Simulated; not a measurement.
# LuFe2O4, PBE +U: a self-consistent calculation at fixed positions

Program: an electronic-structure code (development build), plane waves with its own PAW datasets. The cell is strained, with displaced atoms. It was generated, and needn't be a real material.

## Input

Lengths are in Å, energies in eV and positions fractional. Keys for the starting density, mixing and convergence are left out.

```yaml
crystal:
  lattice:
    - [3.364962, 0.01894, 0.011947]
    - [-1.666079, 2.924865, -0.03839]
    - [0.018325, -2.047897, 8.424403]
  atoms:
    - { symbol: Lu, position: [0.983907, 0.006145, 0.007685] }
    - { symbol: Fe, position: [0.155845, 0.435511, 0.641067] }
    - { symbol: Fe, position: [0.773234, 0.541148, 0.349204] }
    - { symbol: O, position: [0.131561, 0.277788, 0.371998] }
    - { symbol: O, position: [0.842916, 0.768414, 0.625116] }
    - { symbol: O, position: [0.305322, 0.583367, 0.895577] }
    - { symbol: O, position: [0.694707, 0.427042, 0.139454] }
kpoints:
  mp_grid: { grid: [6, 6, 2], shift: [0.5, 0.5, 0.5] }
magnetization:
  spin_polarized: true
scf:
  occupations: { method: fermi_dirac }
hamiltonian:
  pseudopotentials: { kind: paw }
  xc: pbe
  hubbard: { projectors: atomic, sites: [{ species: Fe, l: d, u_eff: 1.35 }] }
basis:
  ecutwfc: 420
```

## Result

- Free energy: -25964.8168 eV per cell, -3709.2595 eV per atom (its zero depends on the PAW datasets)
- Energy extrapolated to zero smearing: -25964.7811 eV per cell
- Valence electrons: 81
- k-points at the start of the run: 36
- Spin: collinear
- Total spin moment of the cell: about 9.0 μB

Electrons near each atom are the smooth valence density's integral over a sphere (radii in Å: Lu 1.40, Fe 1.40, O 0.95). The spheres may overlap, only waves up to 11 Å⁻¹ are summed, and the values aren't ionic charges. The spin moments are the program's own, from other spheres that don't overlap.

| Atom | Electrons | Spin moment, μB |
|---|---|---|
| Lu 1 | 23.26 | 0.02 |
| Fe 2 | 15.72 | 3.43 |
| Fe 3 | 16.33 | 3.38 |
| O 4 | 5.76 | 0.36 |
| O 5 | 5.74 | 0.32 |
| O 6 | 5.78 | 0.08 |
| O 7 | 5.84 | 0.16 |

Long-wave Fourier components of the smooth valence density, as its integral over the cell times exp(-iG·r), in electrons:

| h k l | d, Å | Re | Im |
|---|---|---|---|
| 0 0 1 | 8.401 | 5.30 | -2.68 |
| 0 0 2 | 4.201 | 13.5 | -2.44 |
| 0 1 -1 | 2.921 | 27.7 | -0.69 |
| 1 0 0 | 2.912 | 27.1 | 3.89 |
| 1 -1 0 | 2.880 | 21.2 | 3.73 |
| 1 0 -1 | 2.860 | -10.9 | -2.32 |
| 0 1 0 | 2.844 | -12.0 | -1.88 |
| 1 -1 1 | 2.841 | -7.58 | -1.13 |
| 0 0 3 | 2.800 | 37.1 | 1.50 |
| 0 1 -2 | 2.682 | 23.3 | 3.07 |
| 1 0 1 | 2.654 | 21.7 | 2.48 |
| 1 -1 -1 | 2.621 | 29.2 | 3.88 |
| 1 0 -2 | 2.540 | 17.6 | 3.64 |
| 1 -1 2 | 2.536 | 21.9 | 5.04 |

This state isn't known to be the ground state.
